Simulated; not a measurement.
# Sn4Hg4Rh4, r2SCAN: a self-consistent calculation at fixed positions

Program: an electronic-structure code (development build), plane waves with its own PAW datasets. The cell is a known structure type with other elements put in, at an estimated volume. It was generated, and needn't be a real material.

## Input

Lengths are in Å, energies in eV and positions fractional. Keys for the starting density, mixing and convergence are left out.

```yaml
crystal:
  lattice:
    - [7.303901, 0.0, 0.0]
    - [0.0, 4.521414, 0.0]
    - [0.0, 0.0, 7.754024]
  atoms:
    - { symbol: Sn, position: [0.301, 0.25, 0.41] }
    - { symbol: Sn, position: [0.199, 0.75, 0.91] }
    - { symbol: Sn, position: [0.801, 0.25, 0.09] }
    - { symbol: Sn, position: [0.699, 0.75, 0.59] }
    - { symbol: Hg, position: [0.0, 0.25, 0.7] }
    - { symbol: Hg, position: [0.5, 0.75, 0.2] }
    - { symbol: Hg, position: [0.5, 0.25, 0.8] }
    - { symbol: Hg, position: [0.0, 0.75, 0.3] }
    - { symbol: Rh, position: [0.199, 0.25, 0.09] }
    - { symbol: Rh, position: [0.301, 0.75, 0.59] }
    - { symbol: Rh, position: [0.699, 0.25, 0.41] }
    - { symbol: Rh, position: [0.801, 0.75, 0.91] }
kpoints:
  mp_grid: { grid: [3, 4, 3], shift: [0.5, 0.0, 0.5] }
magnetization:
  spin_polarized: false
scf:
  occupations: { method: fermi_dirac, width: 0.0142 }
  lower_state_search: "off"
hamiltonian:
  pseudopotentials: { kind: paw }
  xc: r2scan
basis:
  ecutwfc: 500
```

## Result

- Free energy: -105126.3092 eV per cell, -8760.5258 eV per atom (its zero depends on the PAW datasets)
- Energy extrapolated to zero smearing: -105126.3056 eV per cell
- Valence electrons: 204
- k-points at the start of the run: 12
- Spin: not polarised

Electrons near each atom are the smooth valence density's integral over a sphere (radii in Å: Sn 1.40, Hg 1.40, Rh 1.40). The spheres may overlap, only waves up to 11 Å⁻¹ are summed, and the values aren't ionic charges.

| Atom | Electrons |
|---|---|
| Sn 1 | 12.30 |
| Sn 2 | 12.30 |
| Sn 3 | 12.30 |
| Sn 4 | 12.30 |
| Hg 5 | 18.53 |
| Hg 6 | 18.53 |
| Hg 7 | 18.53 |
| Hg 8 | 18.53 |
| Rh 9 | 16.25 |
| Rh 10 | 16.25 |
| Rh 11 | 16.25 |
| Rh 12 | 16.25 |

Long-wave Fourier components of the smooth valence density, as its integral over the cell times exp(-iG·r), in electrons:

| h k l | d, Å | Re | Im |
|---|---|---|---|
| 1 0 1 | 5.317 | 6.63 | 0.00 |
| 1 0 -1 | 5.317 | 6.63 | 0.00 |
| 0 1 1 | 3.906 | 8.12 | 0.00 |
| 0 1 -1 | 3.906 | -8.12 | 0.00 |
| 0 0 2 | 3.877 | -9.67 | 0.00 |
| 2 0 0 | 3.652 | -12.4 | 0.00 |
| 1 1 1 | 3.444 | -9.24 | 0.00 |
| 1 1 -1 | 3.444 | -9.24 | 0.00 |
| 1 -1 1 | 3.444 | 9.24 | 0.00 |
| 1 -1 -1 | 3.444 | 9.24 | 0.00 |
| 1 0 2 | 3.425 | -9.86 | 0.00 |
| 1 0 -2 | 3.425 | 9.86 | 0.00 |
| 2 0 1 | 3.304 | -3.63 | 0.00 |
| 2 0 -1 | 3.304 | 3.63 | 0.00 |

This state isn't known to be the ground state.
